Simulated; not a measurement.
# SbSe4Cu3, PBE: a self-consistent calculation at fixed positions

Program: an electronic-structure code (development build), plane waves with its own PAW datasets. The cell is a crystal's, with a point defect. It was generated, and needn't be a real material.

## Input

Lengths are in Å, energies in eV and positions fractional. Keys for the starting density, mixing and convergence are left out.

```yaml
crystal:
  lattice:
    - [-0.084261, 5.634517, 0.027302]
    - [5.731419, -0.084261, 0.048861]
    - [2.774718, 2.747826, -5.661729]
  atoms:
    - { symbol: Sb, position: [0.104869, 0.040034, 0.943389] }
    - { symbol: Se, position: [0.429284, 0.389538, 0.743766] }
    - { symbol: Se, position: [0.63307, 0.139806, 0.258705] }
    - { symbol: Cu, position: [0.843252, 0.843867, 0.756885] }
    - { symbol: Se, position: [0.119709, 0.630999, 0.295441] }
    - { symbol: Cu, position: [0.727158, 0.253199, 0.510803] }
    - { symbol: Se, position: [0.27693, 0.715663, 0.49962] }
    - { symbol: Cu, position: [0.501592, 0.488723, 0.005395] }
kpoints:
  mp_grid: { grid: [4, 4, 3], shift: [0.0, 0.5, 0.5] }
magnetization:
  spin_polarized: false
scf:
  occupations: { method: fermi_dirac }
  lower_state_search: "off"
hamiltonian:
  pseudopotentials: { kind: paw }
  xc: pbe
basis:
  ecutwfc: 420
```

## Result

- Free energy: -48231.6755 eV per cell, -6028.9594 eV per atom (its zero depends on the PAW datasets)
- Energy extrapolated to zero smearing: -48231.6297 eV per cell
- Valence electrons: 136
- k-points at the start of the run: 24
- Spin: not polarised

Electrons near each atom are the smooth valence density's integral over a sphere (radii in Å: Sb 1.40, Se 1.40, Cu 1.40). The spheres may overlap, only waves up to 11 Å⁻¹ are summed, and the values aren't ionic charges.

| Atom | Electrons |
|---|---|
| Sb 1 | 13.28 |
| Se 2 | 15.58 |
| Se 3 | 15.04 |
| Cu 4 | 18.33 |
| Se 5 | 15.29 |
| Cu 6 | 18.68 |
| Se 7 | 15.33 |
| Cu 8 | 18.59 |

Long-wave Fourier components of the smooth valence density, as its integral over the cell times exp(-iG·r), in electrons:

| h k l | d, Å | Re | Im |
|---|---|---|---|
| 0 0 1 | 5.699 | -6.80 | 8.86 |
| 0 1 0 | 5.155 | -10.2 | -3.03 |
| 0 1 1 | 5.083 | -4.10 | 2.25 |
| 1 0 0 | 5.070 | -14.4 | 5.59 |
| 1 0 1 | 5.030 | -10.7 | -6.71 |
| 1 -1 0 | 4.078 | 1.57 | -8.02 |
| 1 1 1 | 3.958 | -5.78 | -13.6 |
| 1 -1 1 | 3.324 | 56.0 | 44.2 |
| 1 -1 -1 | 3.308 | 49.9 | -56.5 |
| 1 1 0 | 3.280 | 48.0 | 43.0 |
| 1 1 2 | 3.222 | 42.0 | -47.0 |
| 0 1 -1 | 3.192 | 2.82 | -3.73 |
| 1 0 -1 | 3.164 | 0.43 | -7.07 |
| 0 1 2 | 3.141 | -16.9 | -5.24 |

This state isn't known to be the ground state.
